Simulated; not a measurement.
# Sr, a composed functional: a self-consistent calculation at fixed positions

Program: an electronic-structure code (development build), plane waves with its own PAW datasets. The cell is a known structure type with other elements put in, at an estimated volume. It was generated, and needn't be a real material.

## Input

Lengths are in Å, energies in eV and positions fractional. Keys for the starting density, mixing and convergence are left out.

```yaml
crystal:
  lattice:
    - [-2.412761, 2.412761, 2.412761]
    - [2.412761, -2.412761, 2.412761]
    - [2.412761, 2.412761, -2.412761]
  atoms:
    - { symbol: Sr, position: [0.0, 0.0, 0.0] }
kpoints:
  mp_grid: { grid: [5, 5, 5], shift: [0.5, 0.5, 0.5] }
magnetization:
  spin_polarized: false
scf:
  occupations: { method: cold, width: 0.1216 }
  lower_state_search: "off"
hamiltonian:
  pseudopotentials: { kind: paw }
  xc: { exchange: b88, correlation: lda }
basis:
  ecutwfc: 420
```

## Result

- Free energy: -3600.4204 eV per cell, -3600.4204 eV per atom (its zero depends on the PAW datasets)
- Energy extrapolated to zero smearing: -3600.4195 eV per cell
- Valence electrons: 10
- k-points at the start of the run: 10
- Spin: not polarised

Electrons near each atom are the smooth valence density's integral over a sphere (radii in Å: Sr 1.40). The spheres may overlap, only waves up to 11 Å⁻¹ are summed, and the values aren't ionic charges.

| Atom | Electrons |
|---|---|
| Sr 1 | 7.98 |

Long-wave Fourier components of the smooth valence density, as its integral over the cell times exp(-iG·r), in electrons:

| h k l | d, Å | Re | Im |
|---|---|---|---|
| 0 0 1 | 3.412 | 5.24 | 0.00 |
| 0 1 0 | 3.412 | 5.24 | 0.00 |
| 0 1 -1 | 3.412 | 5.24 | 0.00 |
| 1 0 0 | 3.412 | 5.24 | 0.00 |
| 1 0 -1 | 3.412 | 5.24 | 0.00 |
| 1 -1 0 | 3.412 | 5.24 | 0.00 |
| 1 1 -1 | 2.413 | 3.51 | 0.00 |
| 1 -1 1 | 2.413 | 3.51 | 0.00 |
| 1 -1 -1 | 2.413 | 3.51 | 0.00 |
| 0 1 1 | 1.970 | 2.26 | 0.00 |
| 0 1 -2 | 1.970 | 2.26 | 0.00 |
| 0 2 -1 | 1.970 | 2.26 | 0.00 |
| 1 0 1 | 1.970 | 2.26 | 0.00 |
| 1 0 -2 | 1.970 | 2.26 | 0.00 |

This state isn't known to be the ground state.
